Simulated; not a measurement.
# SnMn3N, a composed functional: a self-consistent calculation at fixed positions

Program: an electronic-structure code (development build), plane waves with its own PAW datasets. The cell matches entry 1009050 of the Crystallography Open Database, at 1.035 times its volume per atom.

## Input

Lengths are in Å, energies in eV and positions fractional. Keys for the starting density, mixing and convergence are left out.

```yaml
crystal:
  lattice:
    - [4.10696672, 0.0, 0.0]
    - [0.0, 4.10696672, 0.0]
    - [0.0, 0.0, 4.10696672]
  atoms:
    - { symbol: Sn, position: [0.0, 0.0, 0.0] }
    - { symbol: Mn, position: [0.0, 0.5, 0.5], spin: 4.5 }
    - { symbol: Mn, position: [0.5, 0.0, 0.5], spin: -4.5 }
    - { symbol: Mn, position: [0.5, 0.5, 0.0], spin: 4.5 }
    - { symbol: "N", position: [0.5, 0.5, 0.5] }
kpoints:
  mp_grid: { grid: [3, 3, 3], shift: [0, 0, 0] }
magnetization:
  spin_polarized: true
scf:
  occupations: { method: fermi_dirac, width: 0.1147 }
hamiltonian:
  pseudopotentials: { kind: paw }
  xc: { exchange: pbe, correlation: pbe, exx: { coeff: 0.082 } }
basis:
  ecutwfc: 420
```

## Result

The hybrid ran on the mesh above. Its free energy and density were then corrected to a 5×5×5 mesh, by adding the change that a PBE run showed between the two meshes.

- Free energy: -18105.5180 eV per cell, -3621.1036 eV per atom (its zero depends on the PAW datasets)
- Valence electrons: 64
- k-points at the start of the run: 6
- Spin: collinear
- Total spin moment of the cell: about 3.4 μB

Electrons near each atom are the smooth valence density's integral over a sphere (radii in Å: Sn 1.40, Mn 1.40, N 1.02). The spheres may overlap, only waves up to 11 Å⁻¹ are summed, and the values aren't ionic charges. The spin moments are the program's own, from other spheres that don't overlap.

| Atom | Electrons | Spin moment, μB |
|---|---|---|
| Sn 1 | 12.44 | -0.06 |
| Mn 2 | 14.56 | 3.04 |
| Mn 3 | 14.56 | -3.16 |
| Mn 4 | 14.56 | 3.04 |
| N 5 | 5.01 | -0.03 |

Long-wave Fourier components of the smooth valence density, as its integral over the cell times exp(-iG·r), in electrons:

| h k l | d, Å | Re | Im |
|---|---|---|---|
| 0 0 1 | 4.107 | -5.94 | 0.00 |
| 0 1 0 | 4.107 | -5.94 | 0.00 |
| 1 0 0 | 4.107 | -5.94 | 0.00 |
| 0 1 1 | 2.904 | 1.04 | 0.00 |
| 0 1 -1 | 2.904 | 1.04 | 0.00 |
| 1 0 1 | 2.904 | 1.04 | 0.00 |
| 1 0 -1 | 2.904 | 1.04 | 0.00 |
| 1 1 0 | 2.904 | 1.04 | 0.00 |
| 1 -1 0 | 2.904 | 1.04 | 0.00 |
| 1 1 1 | 2.371 | 30.1 | 0.00 |
| 1 1 -1 | 2.371 | 30.1 | 0.00 |
| 1 -1 1 | 2.371 | 30.1 | 0.00 |
| 1 -1 -1 | 2.371 | 30.1 | 0.00 |
| 0 0 2 | 2.054 | 30.6 | 0.00 |

This state isn't known to be the ground state.
